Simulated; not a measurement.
# Sc2Au2, r2SCAN: a self-consistent calculation at fixed positions

Program: an electronic-structure code (development build), plane waves with its own PAW datasets. The cell is strained, with displaced atoms. It was generated, and needn't be a real material.

## Input

Lengths are in Å, energies in eV and positions fractional. Keys for the starting density, mixing and convergence are left out.

```yaml
crystal:
  lattice:
    - [3.345075, 0.00097, -3.344206]
    - [0.000277, 3.345762, -0.000693]
    - [3.344199, -0.000416, 3.34333]
  atoms:
    - { symbol: Sc, position: [0.037347, 0.396515, 0.497101] }
    - { symbol: Sc, position: [0.41885, 0.453656, 0.995066] }
    - { symbol: Au, position: [0.969324, 0.975984, 0.039307] }
    - { symbol: Au, position: [0.454858, 0.998901, 0.558029] }
kpoints:
  mp_grid: { grid: [4, 5, 4], shift: [0.0, 0.0, 0.0] }
magnetization:
  spin_polarized: false
scf:
  occupations: { method: fermi_dirac }
  lower_state_search: "off"
hamiltonian:
  pseudopotentials: { kind: paw }
  xc: r2scan
basis:
  ecutwfc: 500
```

## Result

- Free energy: -30610.3632 eV per cell, -7652.5908 eV per atom (its zero depends on the PAW datasets)
- Energy extrapolated to zero smearing: -30610.3312 eV per cell
- Valence electrons: 60
- k-points at the start of the run: 42
- Spin: not polarised

Electrons near each atom are the smooth valence density's integral over a sphere (radii in Å: Sc 1.40, Au 1.40). The spheres may overlap, only waves up to 11 Å⁻¹ are summed, and the values aren't ionic charges.

| Atom | Electrons |
|---|---|
| Sc 1 | 9.79 |
| Sc 2 | 9.69 |
| Au 3 | 18.06 |
| Au 4 | 18.13 |

Long-wave Fourier components of the smooth valence density, as its integral over the cell times exp(-iG·r), in electrons:

| h k l | d, Å | Re | Im |
|---|---|---|---|
| 1 0 0 | 4.730 | 1.19 | -7.51 |
| 0 0 1 | 4.729 | 0.56 | 1.84 |
| 0 1 0 | 3.346 | 13.5 | -4.20 |
| 1 0 1 | 3.345 | 13.1 | -3.84 |
| 1 0 -1 | 3.344 | 9.10 | 11.9 |
| 1 1 0 | 2.732 | -1.42 | 2.30 |
| 0 1 -1 | 2.732 | -1.03 | 2.23 |
| 0 1 1 | 2.731 | -0.28 | 4.48 |
| 1 -1 0 | 2.731 | 2.38 | 3.18 |
| 1 1 1 | 2.366 | 25.8 | 5.96 |
| 1 1 -1 | 2.366 | 22.8 | 15.9 |
| 1 -1 1 | 2.365 | 25.8 | -5.17 |
| 2 0 0 | 2.365 | 23.0 | 10.2 |
| 1 -1 -1 | 2.365 | 23.8 | 5.01 |

This state isn't known to be the ground state.
